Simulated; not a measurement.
# Te4Br4H6, a composed functional: a self-consistent calculation at fixed positions

Program: an electronic-structure code (development build), plane waves with its own PAW datasets. The cell is a known structure type with other elements put in, then strained and with its atoms displaced. It was generated, and needn't be a real material.

## Input

Lengths are in Å, energies in eV and positions fractional. Keys for the starting density, mixing and convergence are left out.

```yaml
crystal:
  lattice:
    - [-4.331066, 4.238359, 4.236427]
    - [4.175834, -4.191677, 4.034513]
    - [4.476162, 4.336773, -4.189745]
  atoms:
    - { symbol: Te, position: [0.553702, 0.536316, 0.51234] }
    - { symbol: Te, position: [0.514161, 0.972533, 0.943459] }
    - { symbol: Te, position: [0.947086, 0.470213, 0.959818] }
    - { symbol: Te, position: [0.950262, 0.927115, 0.511639] }
    - { symbol: Br, position: [0.01731, 0.0123, 0.009727] }
    - { symbol: Br, position: [0.4578, 0.945097, 0.400372] }
    - { symbol: Br, position: [0.48151, 0.465116, 0.96623] }
    - { symbol: Br, position: [0.989581, 0.516521, 0.504525] }
    - { symbol: H, position: [0.288497, 0.584106, 0.305188] }
    - { symbol: H, position: [0.786147, 0.917428, 0.205099] }
    - { symbol: H, position: [0.314013, 0.222784, 0.552397] }
    - { symbol: H, position: [0.216192, 0.726276, 0.934634] }
    - { symbol: H, position: [0.575923, 0.263223, 0.231582] }
    - { symbol: H, position: [0.935703, 0.17267, 0.747898] }
kpoints:
  mp_grid: { grid: [3, 3, 3], shift: [0.0, 0.5, 0.0] }
magnetization:
  spin_polarized: false
scf:
  occupations: { method: fermi_dirac }
  lower_state_search: "off"
hamiltonian:
  pseudopotentials: { kind: paw }
  xc: { exchange: { slater: 0.83, rpw86: 0.17 }, correlation: vwn5 }
basis:
  ecutwfc: 420
```

## Result

- Free energy: -38464.9075 eV per cell, -2747.4934 eV per atom (its zero depends on the PAW datasets)
- Energy extrapolated to zero smearing: -38464.6982 eV per cell
- Valence electrons: 98
- k-points at the start of the run: 14
- Spin: not polarised

Electrons near each atom are the smooth valence density's integral over a sphere (radii in Å: Te 1.40, Br 1.40, H 0.66). The spheres may overlap, only waves up to 11 Å⁻¹ are summed, and the values aren't ionic charges.

| Atom | Electrons |
|---|---|
| Te 1 | 13.79 |
| Te 2 | 13.78 |
| Te 3 | 13.79 |
| Te 4 | 13.81 |
| Br 5 | 5.90 |
| Br 6 | 5.90 |
| Br 7 | 5.88 |
| Br 8 | 5.91 |
| H 9 | 0.45 |
| H 10 | 0.47 |
| H 11 | 0.43 |
| H 12 | 0.48 |
| H 13 | 0.45 |
| H 14 | 0.51 |

Long-wave Fourier components of the smooth valence density, as its integral over the cell times exp(-iG·r), in electrons:

| h k l | d, Å | Re | Im |
|---|---|---|---|
| 0 0 1 | 6.192 | -0.17 | 6.88 |
| 1 0 -1 | 6.088 | 1.39 | -4.96 |
| 1 0 0 | 5.986 | -0.57 | 11.0 |
| 1 -1 0 | 5.985 | 0.39 | -2.13 |
| 0 1 -1 | 5.915 | 1.27 | -8.38 |
| 0 1 0 | 5.867 | -0.81 | 8.83 |
| 1 -1 -1 | 4.322 | -29.4 | 6.25 |
| 1 -1 1 | 4.285 | -29.7 | 2.22 |
| 1 1 -1 | 4.133 | -23.8 | -3.07 |
| 1 0 -2 | 3.576 | 2.81 | 15.3 |
| 0 1 -2 | 3.530 | -3.31 | 4.42 |
| 1 0 1 | 3.514 | -2.25 | -1.18 |
| 2 -1 -1 | 3.509 | -2.43 | -10.1 |
| 0 1 1 | 3.499 | 2.30 | -10.3 |

This state isn't known to be the ground state.
